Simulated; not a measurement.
# Sb2Be2Na2, PBE: a self-consistent calculation at fixed positions

Program: an electronic-structure code (development build), plane waves with its own PAW datasets. The cell matches entry 7221254 of the Crystallography Open Database, at 0.992 times its volume per atom.

## Input

Lengths are in Å, energies in eV and positions fractional. Keys for the starting density, mixing and convergence are left out.

```yaml
crystal:
  lattice:
    - [4.133543, 0.0, 0.0]
    - [-2.066772, 3.579754, 0.0]
    - [0.0, 0.0, 9.296482]
  atoms:
    - { symbol: Sb, position: [0.3333, 0.6667, 0.25] }
    - { symbol: Sb, position: [0.6666, 0.3333, 0.75] }
    - { symbol: Be, position: [0.3333, 0.6667, 0.75] }
    - { symbol: Be, position: [0.6666, 0.3333, 0.25] }
    - { symbol: Na, position: [0.0, 0.0, 0.0] }
    - { symbol: Na, position: [0.0, 0.0, 0.5] }
kpoints:
  mp_grid: { grid: [5, 5, 2], shift: [0.0, 0.0, 0.5] }
magnetization:
  spin_polarized: false
scf:
  occupations: { method: fermi_dirac }
  lower_state_search: "off"
hamiltonian:
  pseudopotentials: { kind: paw }
  xc: pbe
basis:
  ecutwfc: 420
```

## Result

- Free energy: -16128.3825 eV per cell, -2688.0637 eV per atom (its zero depends on the PAW datasets)
- Energy extrapolated to zero smearing: -16128.3815 eV per cell
- Valence electrons: 52
- k-points at the start of the run: 9
- Spin: not polarised

Electrons near each atom are the smooth valence density's integral over a sphere (radii in Å: Sb 1.40, Be 1.31, Na 1.40). The spheres may overlap, only waves up to 11 Å⁻¹ are summed, and the values aren't ionic charges.

| Atom | Electrons |
|---|---|
| Sb 1 | 13.33 |
| Sb 2 | 13.33 |
| Be 3 | 1.87 |
| Be 4 | 1.87 |
| Na 5 | 8.23 |
| Na 6 | 8.23 |

Long-wave Fourier components of the smooth valence density, as its integral over the cell times exp(-iG·r), in electrons:

| h k l | d, Å | Re | Im |
|---|---|---|---|
| 0 0 2 | 4.648 | -10.7 | 0.00 |
| 0 1 0 | 3.580 | 3.14 | 0.00 |
| 1 -1 0 | 3.580 | 3.13 | 0.00 |
| 1 0 0 | 3.580 | 3.13 | 0.00 |
| 0 1 1 | 3.341 | 15.6 | 0.00 |
| 0 1 -1 | 3.341 | -15.6 | 0.00 |
| 1 -1 1 | 3.341 | 15.6 | 0.00 |
| 1 -1 -1 | 3.341 | -15.6 | 0.00 |
| 1 0 1 | 3.341 | -15.6 | 0.00 |
| 1 0 -1 | 3.341 | 15.6 | 0.00 |
| 0 1 2 | 2.836 | 21.9 | 0.00 |
| 0 1 -2 | 2.836 | 21.9 | 0.00 |
| 1 0 2 | 2.836 | 21.9 | 0.00 |
| 1 0 -2 | 2.836 | 21.9 | 0.00 |

This state isn't known to be the ground state.
